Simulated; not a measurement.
# O8Nb2Cu2, a composed functional: a self-consistent calculation at fixed positions

Program: an electronic-structure code (development build), plane waves with its own PAW datasets. The cell is a known structure type with other elements put in, at an estimated volume. It was generated, and needn't be a real material.

## Input

Lengths are in Å, energies in eV and positions fractional. Keys for the starting density, mixing and convergence are left out.

```yaml
crystal:
  lattice:
    - [4.717426, 0.0, 0.0]
    - [-0.216141, 4.847457, 0.0]
    - [-0.91518, 0.064587, 5.767448]
  atoms:
    - { symbol: O, position: [0.7872, 0.5738, 0.3783] }
    - { symbol: O, position: [0.2128, 0.4262, 0.6217] }
    - { symbol: Nb, position: [0.03598, 0.25649, 0.32487] }
    - { symbol: Nb, position: [0.96402, 0.74351, 0.67513] }
    - { symbol: O, position: [0.2202, 0.953, 0.4055] }
    - { symbol: O, position: [0.7798, 0.047, 0.5945] }
    - { symbol: Cu, position: [0.48962, 0.24404, 0.84441] }
    - { symbol: Cu, position: [0.51038, 0.75596, 0.15559] }
    - { symbol: O, position: [0.2496, 0.4282, 0.1465] }
    - { symbol: O, position: [0.7504, 0.5718, 0.8535] }
    - { symbol: O, position: [0.7348, 0.1009, 0.1212] }
    - { symbol: O, position: [0.2652, 0.8991, 0.8788] }
kpoints:
  mp_grid: { grid: [4, 4, 3], shift: [0.0, 0.0, 0.5] }
magnetization:
  spin_polarized: false
scf:
  occupations: { method: fermi_dirac, width: 0.0136 }
  lower_state_search: "off"
hamiltonian:
  pseudopotentials: { kind: paw }
  xc: { exchange: { slater: 0.59, rpw86: 0.41 }, correlation: pbesol }
basis:
  ecutwfc: 420
```

## Result

- Free energy: -26606.3666 eV per cell, -2217.1972 eV per atom (its zero depends on the PAW datasets)
- Energy extrapolated to zero smearing: -26606.3632 eV per cell
- Valence electrons: 112
- k-points at the start of the run: 26
- Spin: not polarised

Electrons near each atom are the smooth valence density's integral over a sphere (radii in Å: O 0.95, Nb 1.40, Cu 1.40). The spheres may overlap, only waves up to 11 Å⁻¹ are summed, and the values aren't ionic charges.

| Atom | Electrons |
|---|---|
| O 1 | 5.73 |
| O 2 | 5.73 |
| Nb 3 | 13.09 |
| Nb 4 | 13.09 |
| O 5 | 5.73 |
| O 6 | 5.73 |
| Cu 7 | 18.91 |
| Cu 8 | 18.91 |
| O 9 | 5.76 |
| O 10 | 5.76 |
| O 11 | 5.70 |
| O 12 | 5.70 |

Long-wave Fourier components of the smooth valence density, as its integral over the cell times exp(-iG·r), in electrons:

| h k l | d, Å | Re | Im |
|---|---|---|---|
| 0 0 1 | 5.767 | 7.35 | 0.00 |
| 0 1 0 | 4.847 | 0.14 | 0.00 |
| 1 0 0 | 4.655 | -11.3 | 0.00 |
| 1 0 -1 | 3.935 | -27.4 | 0.00 |
| 0 1 1 | 3.731 | 8.40 | 0.00 |
| 0 1 -1 | 3.690 | -8.78 | 0.00 |
| 1 -1 0 | 3.431 | 2.63 | 0.00 |
| 1 0 1 | 3.374 | -28.3 | 0.00 |
| 1 1 0 | 3.289 | -7.90 | 0.00 |
| 1 -1 -1 | 3.122 | -39.6 | 0.00 |
| 1 1 -1 | 2.992 | 34.1 | 0.00 |
| 0 0 2 | 2.884 | -16.5 | 0.00 |
| 1 -1 1 | 2.801 | 30.7 | 0.00 |
| 1 1 1 | 2.739 | -29.3 | 0.00 |

This state isn't known to be the ground state.
